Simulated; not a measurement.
# Sn2P2Zn2, LDA with spin-orbit coupling: a self-consistent calculation at fixed positions

Program: an electronic-structure code (development build), plane waves with its own PAW datasets. The cell is a known structure type with other elements put in, at an estimated volume, with no exact symmetry. It was generated, and needn't be a real material.

## Input

Lengths are in Å, energies in eV and positions fractional. Keys for the starting density, mixing and convergence are left out.

```yaml
crystal:
  lattice:
    - [2.12390634, 3.58780214, -0.04251269]
    - [-2.15097986, 3.6034332, -0.01036307]
    - [-0.06734449, -0.06394743, 8.80302756]
  atoms:
    - { symbol: Sn, position: [0.344379, 0.341324, 0.258729] }
    - { symbol: Sn, position: [0.621771, 0.706486, 0.750948] }
    - { symbol: P, position: [0.018305, 0.98083, 0.999393] }
    - { symbol: P, position: [0.010207, 0.008302, 0.496292] }
    - { symbol: Zn, position: [0.296561, 0.354224, 0.74873] }
    - { symbol: Zn, position: [0.641292, 0.713982, 0.255575] }
kpoints:
  mp_grid: { grid: [5, 5, 2], shift: [0.0, 0.5, 0.0] }
magnetization:
  noncollinear: true
  spin_orbit: true
scf:
  occupations: { method: fermi_dirac, width: 0.1452 }
hamiltonian:
  pseudopotentials: { kind: paw_fr }
  xc: lda
basis:
  ecutwfc: 420
```

## Result

- Free energy: -19703.3043 eV per cell, -3283.8840 eV per atom (its zero depends on the PAW datasets)
- Energy extrapolated to zero smearing: -19703.1829 eV per cell
- Valence electrons: 62
- k-points at the start of the run: 26
- Spin: spinor wavefunctions, with every site's spin moment under 0.01 μB

Electrons near each atom are the smooth valence density's integral over a sphere (radii in Å: Sn 1.40, P 1.39, Zn 1.40). The spheres may overlap, only waves up to 11 Å⁻¹ are summed, and the values aren't ionic charges.

| Atom | Electrons |
|---|---|
| Sn 1 | 12.39 |
| Sn 2 | 12.38 |
| P 3 | 3.92 |
| P 4 | 3.95 |
| Zn 5 | 11.48 |
| Zn 6 | 11.51 |

Long-wave Fourier components of the smooth valence density, as its integral over the cell times exp(-iG·r), in electrons:

| h k l | d, Å | Re | Im |
|---|---|---|---|
| 0 0 1 | 8.802 | -1.12 | -0.06 |
| 0 0 2 | 4.401 | -34.7 | 1.98 |
| 0 1 0 | 3.687 | -10.5 | 3.02 |
| 1 0 0 | 3.662 | -15.7 | -3.42 |
| 1 1 0 | 3.595 | -14.3 | 0.29 |
| 0 1 1 | 3.407 | 0.04 | -0.47 |
| 1 0 -1 | 3.406 | -1.45 | -1.41 |
| 0 1 -1 | 3.393 | 0.63 | 1.65 |
| 1 0 1 | 3.357 | 2.36 | 1.72 |
| 1 1 -1 | 3.346 | -1.27 | 0.43 |
| 1 1 1 | 3.311 | 2.03 | -0.52 |
| 0 0 3 | 2.934 | 2.25 | -0.25 |
| 1 0 -2 | 2.844 | 20.2 | 3.03 |
| 0 1 2 | 2.834 | 15.9 | -2.79 |

This state isn't known to be the ground state.
